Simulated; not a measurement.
# Ni3Mn, HSE06: a self-consistent calculation at fixed positions

Program: an electronic-structure code (development build), plane waves with its own PAW datasets. The cell is strained, with displaced atoms. It was generated, and needn't be a real material.

## Input

Lengths are in Å, energies in eV and positions fractional. Keys for the starting density, mixing and convergence are left out.

```yaml
crystal:
  lattice:
    - [3.572944, -0.035373, 0.001727]
    - [-0.035373, 3.6389, -0.024388]
    - [0.001727, -0.024388, 3.61594]
  atoms:
    - { symbol: Ni, position: [0.975908, 0.488337, 0.534676], spin: 2.0 }
    - { symbol: Ni, position: [0.498238, 0.969422, 0.460524], spin: -2.0 }
    - { symbol: Ni, position: [0.553144, 0.538844, 0.969113], spin: 2.0 }
    - { symbol: Mn, position: [0.017909, 0.015155, 0.018145], spin: 4.5 }
kpoints:
  mp_grid: { grid: [5, 5, 5], shift: [0, 0, 0] }
magnetization:
  spin_polarized: true
scf:
  occupations: { method: fermi_dirac, width: 0.0107 }
hamiltonian:
  pseudopotentials: { kind: paw }
  xc: hse06
basis:
  ecutwfc: 420
```

## Result

- Free energy: -21411.3759 eV per cell, -5352.8440 eV per atom (its zero depends on the PAW datasets)
- Energy extrapolated to zero smearing: -21411.3758 eV per cell
- Valence electrons: 69
- k-points at the start of the run: 63
- Spin: collinear
- Total spin moment of the cell: about 5.8 μB

Electrons near each atom are the smooth valence density's integral over a sphere (radii in Å: Ni 1.38, Mn 1.40). The spheres may overlap, only waves up to 11 Å⁻¹ are summed, and the values aren't ionic charges. The spin moments are the program's own, from other spheres that don't overlap.

| Atom | Electrons | Spin moment, μB |
|---|---|---|
| Ni 1 | 17.93 | 0.84 |
| Ni 2 | 17.87 | 0.80 |
| Ni 3 | 17.96 | 0.85 |
| Mn 4 | 14.57 | 3.80 |

Long-wave Fourier components of the smooth valence density, as its integral over the cell times exp(-iG·r), in electrons:

| h k l | d, Å | Re | Im |
|---|---|---|---|
| 0 1 0 | 3.638 | -3.13 | 4.24 |
| 0 0 1 | 3.616 | -2.85 | 1.10 |
| 1 0 0 | 3.572 | -2.72 | 5.61 |
| 0 1 -1 | 2.582 | -2.56 | 9.87 |
| 1 -1 0 | 2.574 | -3.04 | -0.01 |
| 0 1 1 | 2.547 | -2.35 | -8.44 |
| 1 0 1 | 2.542 | -3.72 | 3.71 |
| 1 0 -1 | 2.540 | -1.02 | -1.13 |
| 1 1 0 | 2.524 | -4.87 | -14.0 |
| 1 -1 1 | 2.107 | 40.4 | -0.69 |
| 1 -1 -1 | 2.087 | 38.4 | -3.63 |
| 1 1 -1 | 2.078 | 36.0 | -4.12 |
| 1 1 1 | 2.061 | 37.7 | -1.71 |
| 0 2 0 | 1.819 | 33.7 | -0.76 |

This state isn't known to be the ground state.
